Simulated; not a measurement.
# Na2Au2S2, r2SCAN: a self-consistent calculation at fixed positions

Program: an electronic-structure code (development build), plane waves with its own PAW datasets. The cell is a crystal's, with a point defect. It was generated, and needn't be a real material.

## Input

Lengths are in Å, energies in eV and positions fractional. Keys for the starting density, mixing and convergence are left out.

```yaml
crystal:
  lattice:
    - [-2.214431, 3.58924, 3.835476]
    - [4.403952, -0.036038, 0.020009]
    - [2.155444, 3.554826, -3.837036]
  atoms:
    - { symbol: Na, position: [0.601791, 0.567527, 0.429328] }
    - { symbol: Na, position: [0.267098, 0.763542, 0.788773] }
    - { symbol: Au, position: [0.69235, 0.353124, 0.014127] }
    - { symbol: S, position: [0.011582, 0.320692, 0.382079] }
    - { symbol: Au, position: [0.177213, 0.972624, 0.182665] }
    - { symbol: S, position: [0.840312, 0.055505, 0.734013] }
kpoints:
  mp_grid: { grid: [4, 5, 4], shift: [0.0, 0.5, 0.5] }
magnetization:
  spin_polarized: false
scf:
  occupations: { method: fermi_dirac, width: 0.0322 }
  lower_state_search: "off"
hamiltonian:
  pseudopotentials: { kind: paw }
  xc: r2scan
basis:
  ecutwfc: 500
```

## Result

- Free energy: -31117.7097 eV per cell, -5186.2849 eV per atom (its zero depends on the PAW datasets)
- Energy extrapolated to zero smearing: -31117.7096 eV per cell
- Valence electrons: 68
- k-points at the start of the run: 40
- Spin: not polarised

Electrons near each atom are the smooth valence density's integral over a sphere (radii in Å: Na 1.40, Au 1.40, S 1.32). The spheres may overlap, only waves up to 11 Å⁻¹ are summed, and the values aren't ionic charges.

| Atom | Electrons |
|---|---|
| Na 1 | 8.26 |
| Na 2 | 8.25 |
| Au 3 | 17.83 |
| S 4 | 5.49 |
| Au 5 | 17.82 |
| S 6 | 5.39 |

Long-wave Fourier components of the smooth valence density, as the integral over the cell of the density times exp(-iG·r), in electrons:

| h k l | d, Å | Re | Im |
|---|---|---|---|
| 0 0 1 | 5.235 | 13.7 | -10.4 |
| 1 0 0 | 5.234 | 1.08 | 0.94 |
| 1 0 -1 | 3.846 | 4.49 | 5.98 |
| 0 1 0 | 3.836 | 1.27 | -3.13 |
| 1 -1 -1 | 3.807 | 2.36 | -7.41 |
| 1 -1 0 | 3.776 | -4.16 | -19.8 |
| 0 1 1 | 3.721 | -1.30 | -12.5 |
| 1 0 1 | 3.572 | -4.24 | -1.78 |
| 0 1 -1 | 2.705 | 8.39 | -3.71 |
| 1 1 0 | 2.684 | 26.2 | -18.8 |
| 2 -1 -1 | 2.684 | 22.4 | -17.1 |
| 1 -1 -2 | 2.664 | 11.1 | -4.66 |
| 1 -1 1 | 2.633 | -22.1 | -23.1 |
| 2 -1 0 | 2.623 | -2.69 | 5.16 |

This state isn't known to be the ground state.
